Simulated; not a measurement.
# Ba2Zn2F8, PBE: a self-consistent calculation at fixed positions

Program: an electronic-structure code (development build), plane waves with its own PAW datasets. The cell is a slab in vacuum. It was generated, and needn't be a real material.

## Input

Lengths are in Å, energies in eV and positions fractional. Keys for the starting density, mixing and convergence are left out.

```yaml
crystal:
  lattice:
    - [4.159316, 0.0, 0.0]
    - [-0.013199, -5.982767, 0.0]
    - [0.0, 0.0, 18.882548]
  atoms:
    - { symbol: Ba, position: [0.876736, 0.529602, 0.207115] }
    - { symbol: Ba, position: [0.501827, 0.010188, 0.364458] }
    - { symbol: Zn, position: [0.410893, 0.011293, 0.153289] }
    - { symbol: Zn, position: [0.375169, 0.509656, 0.023336] }
    - { symbol: F, position: [0.469961, 0.8182, 0.227275] }
    - { symbol: F, position: [0.932356, 0.298061, 0.317558] }
    - { symbol: F, position: [0.420959, 0.293442, 0.207445] }
    - { symbol: F, position: [0.943279, 0.77111, 0.330973] }
    - { symbol: F, position: [0.379947, 0.684926, 0.112158] }
    - { symbol: F, position: [0.372189, 0.153104, 0.070875] }
    - { symbol: F, position: [0.894066, 0.997128, 0.150864] }
    - { symbol: F, position: [0.858198, 0.502817, 0.019153] }
kpoints:
  mp_grid: { grid: [4, 3, 1], shift: [0.5, 0.0, 0.0] }
magnetization:
  spin_polarized: false
scf:
  occupations: { method: fermi_dirac }
  lower_state_search: "off"
hamiltonian:
  pseudopotentials: { kind: paw }
  xc: pbe
basis:
  ecutwfc: 420
```

## Result

- Free energy: -25014.2153 eV per cell, -2084.5179 eV per atom (its zero depends on the PAW datasets)
- Energy extrapolated to zero smearing: -25014.2038 eV per cell
- Valence electrons: 100
- k-points at the start of the run: 6
- Spin: not polarised

Electrons near each atom are the smooth valence density's integral over a sphere (radii in Å: Ba 1.40, Zn 1.40, F 0.96). The spheres may overlap, only waves up to 11 Å⁻¹ are summed, and the values aren't ionic charges.

| Atom | Electrons |
|---|---|
| Ba 1 | 7.41 |
| Ba 2 | 7.32 |
| Zn 3 | 12.31 |
| Zn 4 | 10.98 |
| F 5 | 6.77 |
| F 6 | 6.67 |
| F 7 | 6.75 |
| F 8 | 6.68 |
| F 9 | 6.70 |
| F 10 | 6.71 |
| F 11 | 6.71 |
| F 12 | 6.65 |

Long-wave Fourier components of the smooth valence density, as its integral over the cell times exp(-iG·r), in electrons:

| h k l | d, Å | Re | Im |
|---|---|---|---|
| 0 0 1 | 18.883 | 34.1 | -68.3 |
| 0 0 2 | 9.441 | -12.8 | -24.7 |
| 0 0 3 | 6.294 | 3.78 | -9.75 |
| 0 1 0 | 5.983 | 1.23 | 1.46 |
| 0 1 1 | 5.703 | -9.58 | -10.9 |
| 0 1 -1 | 5.703 | -13.3 | 9.37 |
| 0 1 2 | 5.054 | -15.2 | -4.74 |
| 0 1 -2 | 5.054 | -15.3 | 0.62 |
| 0 0 4 | 4.721 | -4.48 | -5.87 |
| 0 1 3 | 4.336 | -20.3 | -7.26 |
| 0 1 -3 | 4.336 | -19.7 | 3.96 |
| 1 0 0 | 4.159 | -16.1 | -7.18 |
| 1 0 1 | 4.062 | -17.1 | -2.65 |
| 1 0 -1 | 4.062 | -12.7 | -20.9 |

This state isn't known to be the ground state.
